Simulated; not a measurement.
# I2Br4Cs2Pd, a composed functional: a self-consistent calculation at fixed positions

Program: an electronic-structure code (development build), plane waves with its own PAW datasets. The cell is a known structure type with other elements put in, at an estimated volume. It was generated, and needn't be a real material.

## Input

Lengths are in Å, energies in eV and positions fractional. Keys for the starting density, mixing and convergence are left out.

```yaml
crystal:
  lattice:
    - [-4.216733, 4.216733, 4.653857]
    - [4.216733, -4.216733, 4.653857]
    - [4.216733, 4.216733, -4.653857]
  atoms:
    - { symbol: I, position: [0.34743, 0.34743, 0.0] }
    - { symbol: I, position: [0.65257, 0.65257, 0.0] }
    - { symbol: Br, position: [0.1997, 0.1997, 0.3994] }
    - { symbol: Br, position: [0.1997, 0.8003, 0.0] }
    - { symbol: Br, position: [0.8003, 0.8003, 0.6006] }
    - { symbol: Br, position: [0.8003, 0.1997, 0.0] }
    - { symbol: Cs, position: [0.75, 0.25, 0.5] }
    - { symbol: Cs, position: [0.25, 0.75, 0.5] }
    - { symbol: Pd, position: [0.0, 0.0, 0.0] }
kpoints:
  mp_grid: { grid: [2, 2, 2], shift: [0, 0, 0] }
magnetization:
  spin_polarized: false
scf:
  occupations: { method: fermi_dirac }
hamiltonian:
  pseudopotentials: { kind: paw }
  xc:
    exchange: pbe
    correlation: pbe
    exx: { coeff: 0.141, omega: 0.126 }
basis:
  ecutwfc: 420
```

## Result

The hybrid ran on the mesh above. Its free energy and density were then corrected to a 3×3×3 mesh, by adding the change that a PBE run showed between the two meshes.

- Free energy: -44498.1563 eV per cell, -4944.2396 eV per atom (its zero depends on the PAW datasets)
- Valence electrons: 98
- k-points at the start of the run: 4
- Spin: not polarised

Electrons near each atom are the smooth valence density's integral over a sphere (radii in Å: I 1.40, Br 1.40, Cs 1.40, Pd 1.40). The spheres may overlap, only waves up to 11 Å⁻¹ are summed, and the values aren't ionic charges.

| Atom | Electrons |
|---|---|
| I 1 | 14.99 |
| I 2 | 14.99 |
| Br 3 | 6.16 |
| Br 4 | 6.16 |
| Br 5 | 6.16 |
| Br 6 | 6.16 |
| Cs 7 | 6.68 |
| Cs 8 | 6.68 |
| Pd 9 | 17.49 |

Long-wave Fourier components of the smooth valence density, as its integral over the cell times exp(-iG·r), in electrons:

| h k l | d, Å | Re | Im |
|---|---|---|---|
| 0 1 0 | 6.250 | 6.23 | 0.00 |
| 0 1 -1 | 6.250 | 6.23 | 0.00 |
| 1 0 0 | 6.250 | 6.23 | 0.00 |
| 1 0 -1 | 6.250 | 6.23 | 0.00 |
| 0 0 1 | 5.963 | 34.2 | 0.00 |
| 1 -1 0 | 5.963 | 34.2 | 0.00 |
| 1 1 -1 | 4.654 | 14.3 | 0.00 |
| 1 -1 1 | 4.217 | 34.7 | 0.00 |
| 1 -1 -1 | 4.217 | 34.7 | 0.00 |
| 0 2 -1 | 3.669 | 15.0 | 0.00 |
| 1 1 0 | 3.669 | 15.0 | 0.00 |
| 1 1 -2 | 3.669 | 15.0 | 0.00 |
| 2 0 -1 | 3.669 | 15.0 | 0.00 |
| 0 1 1 | 3.495 | -3.90 | 0.00 |

This state isn't known to be the ground state.
